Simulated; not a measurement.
# Hg2Y, r2SCAN: a self-consistent calculation at fixed positions

Program: an electronic-structure code (development build), plane waves with its own PAW datasets. The cell is a known structure type with other elements put in, at an estimated volume. It was generated, and needn't be a real material.

## Input

Lengths are in Å, energies in eV and positions fractional. Keys for the starting density, mixing and convergence are left out.

```yaml
crystal:
  lattice:
    - [2.400017, 4.156949, 0.0]
    - [-2.400017, 4.156949, 0.0]
    - [0.0, 0.0, 3.44921]
  atoms:
    - { symbol: Hg, position: [0.3333, 0.3334, 0.5] }
    - { symbol: Hg, position: [0.6666, 0.6667, 0.5] }
    - { symbol: "Y", position: [0.0, 0.0, 0.0] }
kpoints:
  mp_grid: { grid: [4, 4, 5], shift: [0.0, 0.0, 0.0] }
magnetization:
  spin_polarized: false
scf:
  occupations: { method: fermi_dirac }
  lower_state_search: "off"
hamiltonian:
  pseudopotentials: { kind: paw }
  xc: r2scan
basis:
  ecutwfc: 500
```

## Result

- Free energy: -31516.8515 eV per cell, -10505.6172 eV per atom (its zero depends on the PAW datasets)
- Energy extrapolated to zero smearing: -31516.8230 eV per cell
- Valence electrons: 51
- k-points at the start of the run: 21
- Spin: not polarised

Electrons near each atom are the smooth valence density's integral over a sphere (radii in Å: Hg 1.40, Y 1.40). The spheres may overlap, only waves up to 11 Å⁻¹ are summed, and the values aren't ionic charges.

| Atom | Electrons |
|---|---|
| Hg 1 | 18.78 |
| Hg 2 | 18.78 |
| Y 3 | 8.78 |

Long-wave Fourier components of the smooth valence density, as its integral over the cell times exp(-iG·r), in electrons:

| h k l | d, Å | Re | Im |
|---|---|---|---|
| 0 1 0 | 4.157 | -8.41 | 0.00 |
| 1 0 0 | 4.157 | -8.41 | 0.00 |
| 1 1 0 | 4.157 | -8.40 | 0.00 |
| 0 0 1 | 3.449 | -21.9 | 0.00 |
| 0 1 1 | 2.654 | 15.6 | 0.00 |
| 0 1 -1 | 2.654 | 15.6 | 0.00 |
| 1 0 1 | 2.654 | 15.6 | 0.00 |
| 1 0 -1 | 2.654 | 15.6 | 0.00 |
| 1 1 1 | 2.654 | 15.6 | 0.00 |
| 1 1 -1 | 2.654 | 15.6 | 0.00 |
| 1 -1 0 | 2.400 | 23.7 | 0.01 |
| 1 2 0 | 2.400 | 23.7 | -0.01 |
| 2 1 0 | 2.400 | 23.7 | 0.01 |
| 0 2 0 | 2.079 | -5.10 | 0.01 |

This state isn't known to be the ground state.
